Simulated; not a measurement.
# B6Cr4, a composed functional: a self-consistent calculation at fixed positions

Program: an electronic-structure code (development build), plane waves with its own PAW datasets. The cell is strained, with displaced atoms. It was generated, and needn't be a real material.

## Input

Lengths are in Å, energies in eV and positions fractional. Keys for the starting density, mixing and convergence are left out.

```yaml
crystal:
  lattice:
    - [3.027564, -0.000672, 0.017958]
    - [1.515792, -9.388076, -0.020084]
    - [-0.01753, -0.009479, -2.963383]
  atoms:
    - { symbol: B, position: [0.032091, 0.9487, 0.785729] }
    - { symbol: B, position: [0.962732, 0.077325, 0.184999] }
    - { symbol: Cr, position: [0.624962, 0.589226, 0.677587] }
    - { symbol: Cr, position: [0.308316, 0.394216, 0.248549] }
    - { symbol: B, position: [0.824282, 0.355953, 0.793252] }
    - { symbol: B, position: [0.174821, 0.681875, 0.291871] }
    - { symbol: B, position: [0.092609, 0.763897, 0.740836] }
    - { symbol: B, position: [0.882919, 0.236255, 0.237217] }
    - { symbol: Cr, position: [0.387525, 0.147039, 0.756522] }
    - { symbol: Cr, position: [0.613692, 0.842044, 0.230156] }
kpoints:
  mp_grid: { grid: [6, 2, 6], shift: [0.5, 0.5, 0.5] }
magnetization:
  spin_polarized: false
scf:
  occupations: { method: fermi_dirac }
  lower_state_search: "off"
hamiltonian:
  pseudopotentials: { kind: paw }
  xc:
    exchange: { pbe: { weight: 1.0, kappa: 1.126, mu: 0.2481 } }
    correlation: lyp
basis:
  ecutwfc: 420
```

## Result

- Free energy: -14507.4172 eV per cell, -1450.7417 eV per atom (its zero depends on the PAW datasets)
- Energy extrapolated to zero smearing: -14507.2948 eV per cell
- Valence electrons: 74
- k-points at the start of the run: 36
- Spin: not polarised

Electrons near each atom are the smooth valence density's integral over a sphere (radii in Å: B 1.15, Cr 1.40). The spheres may overlap, only waves up to 11 Å⁻¹ are summed, and the values aren't ionic charges.

| Atom | Electrons |
|---|---|
| B 1 | 3.24 |
| B 2 | 3.63 |
| Cr 3 | 14.01 |
| Cr 4 | 14.15 |
| B 5 | 3.35 |
| B 6 | 3.70 |
| B 7 | 3.76 |
| B 8 | 3.78 |
| Cr 9 | 14.09 |
| Cr 10 | 14.08 |

Long-wave Fourier components of the smooth valence density, as its integral over the cell times exp(-iG·r), in electrons:

| h k l | d, Å | Re | Im |
|---|---|---|---|
| 0 1 0 | 9.388 | -3.81 | -0.68 |
| 0 2 0 | 4.694 | -3.37 | 0.22 |
| 0 3 0 | 3.129 | -10.4 | -2.54 |
| 1 1 0 | 2.989 | -12.6 | -0.93 |
| 1 0 0 | 2.989 | -18.0 | -1.91 |
| 0 0 1 | 2.963 | -1.51 | -0.88 |
| 0 1 1 | 2.831 | 8.26 | -1.89 |
| 0 1 -1 | 2.821 | 1.56 | -3.23 |
| 1 2 0 | 2.726 | 1.66 | 3.03 |
| 1 -1 0 | 2.725 | 16.2 | 2.37 |
| 0 2 1 | 2.513 | 25.0 | 7.33 |
| 0 2 -1 | 2.499 | -27.9 | 1.16 |
| 1 3 0 | 2.357 | -4.91 | -5.31 |
| 1 -2 0 | 2.356 | -1.13 | -2.24 |

This state isn't known to be the ground state.
